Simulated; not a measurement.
# Ag2F8Ir2, PBE: a self-consistent calculation at fixed positions

Program: an electronic-structure code (development build), plane waves with its own PAW datasets. The cell is a known structure type with other elements put in, then strained and with its atoms displaced. It was generated, and needn't be a real material.

## Input

Lengths are in Å, energies in eV and positions fractional. Keys for the starting density, mixing and convergence are left out.

```yaml
crystal:
  lattice:
    - [-0.084851, 5.758681, -0.072707]
    - [5.625349, -0.084851, 0.056255]
    - [2.717712, 2.904818, -5.256883]
  atoms:
    - { symbol: Ag, position: [0.251838, 0.249841, 0.487171] }
    - { symbol: Ag, position: [0.746772, 0.762514, 0.507553] }
    - { symbol: F, position: [0.548317, 0.052395, 0.238428] }
    - { symbol: F, position: [0.013053, 0.221281, 0.250793] }
    - { symbol: F, position: [0.235808, 0.711801, 0.230481] }
    - { symbol: F, position: [0.698498, 0.522202, 0.257875] }
    - { symbol: F, position: [0.964095, 0.803247, 0.761906] }
    - { symbol: F, position: [0.474419, 0.962777, 0.744073] }
    - { symbol: F, position: [0.300187, 0.470342, 0.74283] }
    - { symbol: F, position: [0.786467, 0.280696, 0.753954] }
    - { symbol: Ir, position: [0.492193, 0.981287, 0.992266] }
    - { symbol: Ir, position: [0.994431, 0.496641, 0.008107] }
kpoints:
  mp_grid: { grid: [4, 4, 4], shift: [0.5, 0.0, 0.5] }
magnetization:
  spin_polarized: false
scf:
  occupations: { method: fermi_dirac }
  lower_state_search: "off"
hamiltonian:
  pseudopotentials: { kind: paw }
  xc: pbe
basis:
  ecutwfc: 420
```

## Result

- Free energy: -45506.6036 eV per cell, -3792.2170 eV per atom (its zero depends on the PAW datasets)
- Energy extrapolated to zero smearing: -45506.3326 eV per cell
- Valence electrons: 128
- k-points at the start of the run: 32
- Spin: not polarised

Electrons near each atom are the smooth valence density's integral over a sphere (radii in Å: Ag 1.40, F 0.96, Ir 1.40). The spheres may overlap, only waves up to 11 Å⁻¹ are summed, and the values aren't ionic charges.

| Atom | Electrons |
|---|---|
| Ag 1 | 17.78 |
| Ag 2 | 17.77 |
| F 3 | 6.70 |
| F 4 | 6.81 |
| F 5 | 6.89 |
| F 6 | 6.77 |
| F 7 | 6.72 |
| F 8 | 6.86 |
| F 9 | 6.72 |
| F 10 | 6.73 |
| Ir 11 | 17.38 |
| Ir 12 | 16.78 |

Long-wave Fourier components of the smooth valence density, as its integral over the cell times exp(-iG·r), in electrons:

| h k l | d, Å | Re | Im |
|---|---|---|---|
| 0 0 1 | 5.247 | -3.83 | -0.48 |
| 1 0 1 | 5.101 | -0.34 | -1.29 |
| 0 1 0 | 4.997 | 1.33 | 0.00 |
| 1 0 0 | 4.994 | -2.30 | 1.50 |
| 0 1 1 | 4.916 | -4.13 | 4.96 |
| 1 -1 0 | 4.082 | -8.42 | 3.97 |
| 1 1 1 | 3.964 | -7.44 | -3.17 |
| 1 -1 1 | 3.273 | -48.7 | 0.36 |
| 1 -1 -1 | 3.173 | -48.0 | -2.07 |
| 1 1 2 | 3.168 | -48.5 | -2.68 |
| 1 1 0 | 3.157 | -43.1 | -0.65 |
| 1 0 2 | 3.023 | 1.88 | -1.65 |
| 0 1 -1 | 2.996 | 2.43 | -0.49 |
| 1 0 -1 | 2.956 | 1.91 | -0.03 |

This state isn't known to be the ground state.
